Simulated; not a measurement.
# S2YNa, ωPBEh: a self-consistent calculation at fixed positions

Program: an electronic-structure code (development build), plane waves with its own PAW datasets. The cell is a known structure type with other elements put in, at an estimated volume. It was generated, and needn't be a real material.

## Input

Lengths are in Å, energies in eV and positions fractional. Keys for the starting density, mixing and convergence are left out.

```yaml
crystal:
  lattice:
    - [2.006397, 3.475177, 0.0]
    - [-2.006397, 3.475177, 0.0]
    - [0.0, -2.316785, 6.784769]
  atoms:
    - { symbol: S, position: [0.258, 0.258, 0.774] }
    - { symbol: S, position: [0.742, 0.742, 0.226] }
    - { symbol: "Y", position: [0.0, 0.0, 0.0] }
    - { symbol: Na, position: [0.5, 0.5, 0.5] }
kpoints:
  mp_grid: { grid: [3, 3, 2], shift: [0, 0, 0] }
magnetization:
  spin_polarized: false
scf:
  occupations: { method: fermi_dirac }
hamiltonian:
  pseudopotentials: { kind: paw }
  xc: wpbeh
basis:
  ecutwfc: 420
```

## Result

The hybrid ran on the mesh above. Its free energy and density were then corrected to a 5×5×3 mesh, by adding the change that a PBE run showed between the two meshes.

- Free energy: -7151.7317 eV per cell, -1787.9329 eV per atom (its zero depends on the PAW datasets)
- Valence electrons: 32
- k-points at the start of the run: 8
- Spin: not polarised

Electrons near each atom are the smooth valence density's integral over a sphere (radii in Å: S 1.32, Y 1.40, Na 1.40). The spheres may overlap, only waves up to 11 Å⁻¹ are summed, and the values aren't ionic charges.

| Atom | Electrons |
|---|---|
| S 1 | 5.40 |
| S 2 | 5.40 |
| Y 3 | 8.74 |
| Na 4 | 8.22 |

Long-wave Fourier components of the smooth valence density, as its integral over the cell times exp(-iG·r), in electrons:

| h k l | d, Å | Re | Im |
|---|---|---|---|
| 0 0 1 | 6.785 | 2.41 | 0.00 |
| 1 0 0 | 3.426 | -1.41 | 0.00 |
| 0 1 0 | 3.426 | -1.41 | 0.00 |
| 1 1 -1 | 3.426 | -1.40 | 0.00 |
| 0 0 2 | 3.392 | 6.66 | 0.00 |
| 1 0 -1 | 3.289 | 6.37 | 0.00 |
| 0 1 -1 | 3.289 | 6.37 | 0.00 |
| 1 1 0 | 3.289 | 6.38 | 0.00 |
| 0 1 1 | 2.870 | 16.3 | 0.00 |
| 1 0 1 | 2.870 | 16.3 | 0.00 |
| 1 1 -2 | 2.870 | 16.3 | 0.00 |
| 0 1 -2 | 2.643 | -2.93 | 0.00 |
| 1 0 -2 | 2.643 | -2.93 | 0.00 |
| 1 1 1 | 2.643 | -2.93 | 0.00 |

This state isn't known to be the ground state.
